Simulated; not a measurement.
# Cs2I2Bi2Cl2, PBE: a self-consistent calculation at fixed positions

Program: an electronic-structure code (development build), plane waves with its own PAW datasets. The cell is a known structure type with other elements put in, at an estimated volume. It was generated, and needn't be a real material.

## Input

Lengths are in Å, energies in eV and positions fractional. Keys for the starting density, mixing and convergence are left out.

```yaml
crystal:
  lattice:
    - [4.960159, 0.0, 0.0]
    - [2.480079, -8.039775, 0.0]
    - [0.0, 0.0, -7.842306]
  atoms:
    - { symbol: Cs, position: [0.39647, 0.20706, 0.25] }
    - { symbol: Cs, position: [0.60353, 0.79294, 0.75] }
    - { symbol: I, position: [0.29755, 0.4049, 0.75] }
    - { symbol: I, position: [0.70245, 0.5951, 0.25] }
    - { symbol: Bi, position: [0.88317, 0.23366, 0.75] }
    - { symbol: Bi, position: [0.11683, 0.76634, 0.25] }
    - { symbol: Cl, position: [0.0, 0.0, 0.5] }
    - { symbol: Cl, position: [0.0, 0.0, 0.0] }
kpoints:
  mp_grid: { grid: [4, 3, 3], shift: [0.0, 0.5, 0.5] }
magnetization:
  spin_polarized: false
scf:
  occupations: { method: gaussian, width: 0.0141 }
  lower_state_search: "off"
hamiltonian:
  pseudopotentials: { kind: paw }
  xc: pbe
basis:
  ecutwfc: 420
```

## Result

- Free energy: -53323.3797 eV per cell, -6665.4225 eV per atom (its zero depends on the PAW datasets)
- Energy extrapolated to zero smearing: -53323.3792 eV per cell
- Valence electrons: 96
- k-points at the start of the run: 14
- Spin: not polarised

Electrons near each atom are the smooth valence density's integral over a sphere (radii in Å: Cs 1.40, I 1.40, Bi 1.40, Cl 1.28). The spheres may overlap, only waves up to 11 Å⁻¹ are summed, and the values aren't ionic charges.

| Atom | Electrons |
|---|---|
| Cs 1 | 6.68 |
| Cs 2 | 6.68 |
| I 3 | 15.16 |
| I 4 | 15.16 |
| Bi 5 | 12.92 |
| Bi 6 | 12.92 |
| Cl 7 | 6.23 |
| Cl 8 | 6.23 |

Long-wave Fourier components of the smooth valence density, as its integral over the cell times exp(-iG·r), in electrons:

| h k l | d, Å | Re | Im |
|---|---|---|---|
| 0 1 0 | 8.040 | -6.43 | 0.00 |
| 0 1 1 | 5.614 | 28.3 | 0.00 |
| 0 1 -1 | 5.614 | -28.3 | 0.00 |
| 1 0 0 | 4.740 | 10.8 | 0.00 |
| 1 1 0 | 4.740 | 10.8 | 0.00 |
| 1 0 1 | 4.056 | 4.37 | 0.00 |
| 1 0 -1 | 4.056 | -4.37 | 0.00 |
| 1 1 1 | 4.056 | -4.36 | 0.00 |
| 1 1 -1 | 4.056 | 4.36 | 0.00 |
| 0 2 0 | 4.020 | -9.12 | 0.00 |
| 0 0 2 | 3.921 | -44.0 | 0.00 |
| 1 2 0 | 3.640 | 19.0 | 0.00 |
| 1 -1 0 | 3.640 | 19.0 | 0.00 |
| 0 2 1 | 3.577 | -22.1 | 0.00 |

This state isn't known to be the ground state.
